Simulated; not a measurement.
# Br6Cr2Rb2, r2SCAN: a self-consistent calculation at fixed positions

Program: an electronic-structure code (development build), plane waves with its own PAW datasets. The cell is a known structure type with other elements put in, then strained and with its atoms displaced. It was generated, and needn't be a real material.

## Input

Lengths are in Å, energies in eV and positions fractional. Keys for the starting density, mixing and convergence are left out.

```yaml
crystal:
  lattice:
    - [3.867669, 6.347369, -0.02352]
    - [-3.739046, 6.273109, 0.021036]
    - [-0.038203, -0.00123, 6.085128]
  atoms:
    - { symbol: Br, position: [0.157768, 0.682654, 0.268981] }
    - { symbol: Br, position: [0.32414, 0.837675, 0.761751] }
    - { symbol: Br, position: [0.164326, 0.1646, 0.264562] }
    - { symbol: Br, position: [0.834008, 0.324478, 0.781373] }
    - { symbol: Br, position: [0.678085, 0.157268, 0.26836] }
    - { symbol: Br, position: [0.844022, 0.830648, 0.775414] }
    - { symbol: Cr, position: [0.996914, 0.993158, 0.998372] }
    - { symbol: Cr, position: [0.000534, 0.002556, 0.497003] }
    - { symbol: Rb, position: [0.335042, 0.331315, 0.743547] }
    - { symbol: Rb, position: [0.658716, 0.666742, 0.250341] }
kpoints:
  mp_grid: { grid: [3, 3, 3], shift: [0.0, 0.5, 0.0] }
magnetization:
  spin_polarized: false
scf:
  occupations: { method: fermi_dirac, width: 0.1085 }
  lower_state_search: "off"
hamiltonian:
  pseudopotentials: { kind: paw }
  xc: r2scan
basis:
  ecutwfc: 500
```

## Result

- Free energy: -30088.0506 eV per cell, -3008.8051 eV per atom (its zero depends on the PAW datasets)
- Energy extrapolated to zero smearing: -30087.8009 eV per cell
- Valence electrons: 88
- k-points at the start of the run: 14
- Spin: not polarised

Electrons near each atom are the smooth valence density's integral over a sphere (radii in Å: Br 1.40, Cr 1.40, Rb 1.40). The spheres may overlap, only waves up to 11 Å⁻¹ are summed, and the values aren't ionic charges.

| Atom | Electrons |
|---|---|
| Br 1 | 6.17 |
| Br 2 | 6.14 |
| Br 3 | 6.16 |
| Br 4 | 6.15 |
| Br 5 | 6.16 |
| Br 6 | 6.18 |
| Cr 7 | 13.20 |
| Cr 8 | 13.15 |
| Rb 9 | 7.43 |
| Rb 10 | 7.43 |

Long-wave Fourier components of the smooth valence density, as its integral over the cell times exp(-iG·r), in electrons:

| h k l | d, Å | Re | Im |
|---|---|---|---|
| 1 0 0 | 6.572 | 24.8 | 0.08 |
| 0 1 0 | 6.457 | 25.0 | 0.59 |
| 1 1 0 | 6.309 | 25.0 | 0.48 |
| 0 0 1 | 6.085 | 0.29 | -0.21 |
| 1 0 -1 | 4.489 | -2.22 | 1.97 |
| 0 1 1 | 4.451 | 2.73 | 0.87 |
| 1 0 1 | 4.441 | 3.37 | 1.93 |
| 0 1 -1 | 4.406 | -2.81 | 1.78 |
| 1 1 -1 | 4.380 | 3.00 | -0.07 |
| 1 1 1 | 4.379 | -2.84 | -0.41 |
| 1 -1 0 | 3.803 | 23.7 | -0.52 |
| 2 1 0 | 3.712 | 23.4 | 1.62 |
| 1 2 0 | 3.650 | 23.2 | 1.39 |
| 2 0 0 | 3.286 | 5.71 | 0.21 |

This state isn't known to be the ground state.
